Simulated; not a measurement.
# O, PBE: a self-consistent calculation at fixed positions

Program: an electronic-structure code (development build), plane waves with its own PAW datasets. The system is an isolated atom, molecule or cluster in a periodic box.

## Input

Lengths are in Å, energies in eV and positions fractional. Keys for the starting density, mixing and convergence are left out.

```yaml
crystal:
  lattice:
    - [5.365853, 0.0, 0.0]
    - [0.0, 6.825123, 0.0]
    - [0.0, 0.0, 9.685271]
  atoms:
    - { symbol: O, position: [0.927705, 0.106552, 0.159952] }
kpoints:
  mp_grid: { grid: [1, 1, 1], shift: [0.0, 0.0, 0.0] }
magnetization:
  spin_polarized: false
scf:
  occupations: { method: fermi_dirac }
  lower_state_search: "off"
hamiltonian:
  pseudopotentials: { kind: paw }
  xc: pbe
basis:
  ecutwfc: 420
```

## Result

- Free energy: -560.3268 eV per cell, -560.3268 eV per atom (its zero depends on the PAW datasets)
- Energy extrapolated to zero smearing: -560.1358 eV per cell
- Valence electrons: 6
- k-points at the start of the run: 1
- Spin: not polarised

Electrons near each atom are the smooth valence density's integral over a sphere (radii in Å: O 0.95). The spheres may overlap, only waves up to 11 Å⁻¹ are summed, and the values aren't ionic charges.

| Atom | Electrons |
|---|---|
| O 1 | 5.00 |

Long-wave Fourier components of the smooth valence density, as its integral over the cell times exp(-iG·r), in electrons:

| h k l | d, Å | Re | Im |
|---|---|---|---|
| 0 0 1 | 9.685 | 3.10 | -4.88 |
| 0 1 0 | 6.825 | 4.36 | -3.45 |
| 0 1 1 | 5.579 | -0.56 | -5.33 |
| 0 1 -1 | 5.579 | 5.06 | 1.77 |
| 1 0 0 | 5.366 | 4.78 | 2.33 |
| 0 0 2 | 4.843 | -2.20 | -4.69 |
| 1 0 1 | 4.694 | 4.37 | -2.69 |
| 1 0 -1 | 4.694 | 0.57 | 5.10 |
| 1 1 0 | 4.218 | 4.84 | -1.06 |
| 1 -1 0 | 4.218 | 2.14 | 4.47 |
| 0 1 2 | 3.950 | -4.32 | -2.15 |
| 0 1 -2 | 3.950 | 1.10 | 4.70 |
| 1 1 1 | 3.867 | 1.64 | -4.50 |
| 1 1 -1 | 3.867 | 3.37 | 3.40 |

This state isn't known to be the ground state.
